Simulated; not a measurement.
# Ag4Zn8, PBE: a self-consistent calculation at fixed positions

Program: an electronic-structure code (development build), plane waves with its own PAW datasets. The cell is a crystal's, with a point defect. It was generated, and needn't be a real material.

## Input

Lengths are in Å, energies in eV and positions fractional. Keys for the starting density, mixing and convergence are left out.

```yaml
crystal:
  lattice:
    - [2.723656, 4.724063, -0.005931]
    - [-2.727924, 4.726527, 0.001232]
    - [-0.011794, -0.004467, 8.994102]
  atoms:
    - { symbol: Ag, position: [0.337344, 0.308993, 0.072117] }
    - { symbol: Ag, position: [0.685439, 0.575018, 0.549919] }
    - { symbol: Ag, position: [0.313438, 0.338931, 0.419149] }
    - { symbol: Zn, position: [0.644355, 0.683108, 0.92149] }
    - { symbol: Zn, position: [0.931278, 0.046284, 0.978246] }
    - { symbol: Zn, position: [0.027199, 0.010233, 0.499285] }
    - { symbol: Zn, position: [0.323616, 0.830979, 0.233253] }
    - { symbol: Zn, position: [0.202016, 0.186837, 0.777994] }
    - { symbol: Zn, position: [0.873773, 0.333393, 0.24251] }
    - { symbol: Zn, position: [0.608773, 0.255122, 0.75333] }
    - { symbol: Ag, position: [0.866862, 0.82201, 0.242708] }
    - { symbol: Zn, position: [0.128467, 0.702305, 0.737366] }
kpoints:
  mp_grid: { grid: [4, 4, 2], shift: [0.0, 0.0, 0.5] }
magnetization:
  spin_polarized: false
scf:
  occupations: { method: fermi_dirac }
  lower_state_search: "off"
hamiltonian:
  pseudopotentials: { kind: paw }
  xc: pbe
basis:
  ecutwfc: 420
```

## Result

- Free energy: -56912.8802 eV per cell, -4742.7400 eV per atom (its zero depends on the PAW datasets)
- Energy extrapolated to zero smearing: -56912.7999 eV per cell
- Valence electrons: 172
- k-points at the start of the run: 16
- Spin: not polarised

Electrons near each atom are the smooth valence density's integral over a sphere (radii in Å: Ag 1.40, Zn 1.40). The spheres may overlap, only waves up to 11 Å⁻¹ are summed, and the values aren't ionic charges.

| Atom | Electrons |
|---|---|
| Ag 1 | 17.89 |
| Ag 2 | 17.91 |
| Ag 3 | 17.88 |
| Zn 4 | 10.89 |
| Zn 5 | 11.15 |
| Zn 6 | 11.11 |
| Zn 7 | 11.13 |
| Zn 8 | 11.13 |
| Zn 9 | 11.16 |
| Zn 10 | 11.24 |
| Ag 11 | 18.05 |
| Zn 12 | 11.15 |

Long-wave Fourier components of the smooth valence density, as its integral over the cell times exp(-iG·r), in electrons:

| h k l | d, Å | Re | Im |
|---|---|---|---|
| 0 0 1 | 8.994 | -2.89 | -11.0 |
| 1 1 0 | 4.725 | 1.67 | 6.45 |
| 0 1 0 | 4.724 | -5.22 | -10.9 |
| 1 0 0 | 4.720 | 7.66 | -3.79 |
| 0 0 2 | 4.497 | -8.93 | 0.75 |
| 0 1 1 | 4.185 | 17.1 | -8.21 |
| 1 1 -1 | 4.185 | -11.6 | -0.30 |
| 1 0 -1 | 4.184 | -0.84 | 6.67 |
| 1 1 1 | 4.181 | 2.08 | 16.7 |
| 0 1 -1 | 4.179 | 7.87 | 0.73 |
| 1 0 1 | 4.175 | -3.70 | -9.10 |
| 1 0 -2 | 3.260 | -14.2 | 1.52 |
| 0 1 2 | 3.260 | -3.55 | -6.43 |
| 1 1 -2 | 3.259 | -0.07 | -5.13 |

This state isn't known to be the ground state.
